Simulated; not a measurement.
# Co2BiO6Na7, PBE: a self-consistent calculation at fixed positions

Program: an electronic-structure code (development build), plane waves with its own PAW datasets. The cell is a known structure type with other elements put in, then strained and with its atoms displaced. It was generated, and needn't be a real material.

## Input

Lengths are in Å, energies in eV and positions fractional. Keys for the starting density, mixing and convergence are left out.

```yaml
crystal:
  lattice:
    - [0.123455, 4.36953, -0.031932]
    - [5.419205, -2.031758, 0.076716]
    - [0.076573, 0.0837, -10.829736]
  atoms:
    - { symbol: Co, position: [0.590729, 0.145208, 0.756584] }
    - { symbol: Co, position: [0.412387, 0.853299, 0.232326] }
    - { symbol: Bi, position: [0.064697, 0.014165, 0.011821] }
    - { symbol: O, position: [0.695488, 0.367442, 0.608631] }
    - { symbol: O, position: [0.302246, 0.643332, 0.400101] }
    - { symbol: O, position: [0.328485, 0.631162, 0.10654] }
    - { symbol: O, position: [0.704623, 0.363776, 0.900424] }
    - { symbol: Na, position: [0.265344, 0.527797, 0.897802] }
    - { symbol: Na, position: [0.744136, 0.456928, 0.104226] }
    - { symbol: Na, position: [0.499661, 0.021977, 0.495428] }
    - { symbol: Na, position: [0.868293, 0.736436, 0.731607] }
    - { symbol: Na, position: [0.13997, 0.312147, 0.276019] }
    - { symbol: O, position: [0.442433, 0.818757, 0.732417] }
    - { symbol: O, position: [0.554996, 0.16187, 0.285661] }
    - { symbol: Na, position: [0.187791, 0.48085, 0.591852] }
    - { symbol: Na, position: [0.777017, 0.535848, 0.401294] }
kpoints:
  mp_grid: { grid: [4, 4, 2], shift: [0.0, 0.5, 0.5] }
magnetization:
  spin_polarized: false
scf:
  occupations: { method: fermi_dirac }
  lower_state_search: "off"
hamiltonian:
  pseudopotentials: { kind: paw }
  xc: pbe
basis:
  ecutwfc: 420
```

## Result

- Free energy: -36457.4403 eV per cell, -2278.5900 eV per atom (its zero depends on the PAW datasets)
- Energy extrapolated to zero smearing: -36457.1315 eV per cell
- Valence electrons: 148
- k-points at the start of the run: 16
- Spin: not polarised

Electrons near each atom are the smooth valence density's integral over a sphere (radii in Å: Co 1.39, Bi 1.40, O 0.95, Na 1.40). The spheres may overlap, only waves up to 11 Å⁻¹ are summed, and the values aren't ionic charges.

| Atom | Electrons |
|---|---|
| Co 1 | 16.88 |
| Co 2 | 17.09 |
| Bi 3 | 12.65 |
| O 4 | 5.58 |
| O 5 | 5.57 |
| O 6 | 5.56 |
| O 7 | 5.51 |
| Na 8 | 8.42 |
| Na 9 | 8.42 |
| Na 10 | 8.40 |
| Na 11 | 8.52 |
| Na 12 | 8.48 |
| O 13 | 5.62 |
| O 14 | 5.63 |
| Na 15 | 8.59 |
| Na 16 | 8.48 |

Long-wave Fourier components of the smooth valence density, as its integral over the cell times exp(-iG·r), in electrons:

| h k l | d, Å | Re | Im |
|---|---|---|---|
| 0 0 1 | 10.829 | 3.12 | -1.39 |
| 0 1 0 | 5.475 | -6.15 | -0.97 |
| 0 0 2 | 5.415 | -20.1 | -1.53 |
| 0 1 -1 | 4.895 | -3.45 | -0.94 |
| 0 1 1 | 4.877 | 13.8 | 0.74 |
| 1 0 0 | 4.134 | -26.6 | -3.38 |
| 1 -1 0 | 3.978 | -37.0 | -2.05 |
| 1 0 1 | 3.879 | -6.90 | -2.86 |
| 0 1 -2 | 3.859 | -18.2 | -0.93 |
| 1 0 -1 | 3.846 | 27.9 | -4.80 |
| 0 1 2 | 3.841 | -9.78 | -4.72 |
| 1 -1 1 | 3.753 | 23.3 | -1.19 |
| 1 -1 -1 | 3.715 | 6.23 | -1.25 |
| 0 0 3 | 3.610 | 4.72 | -4.39 |

This state isn't known to be the ground state.
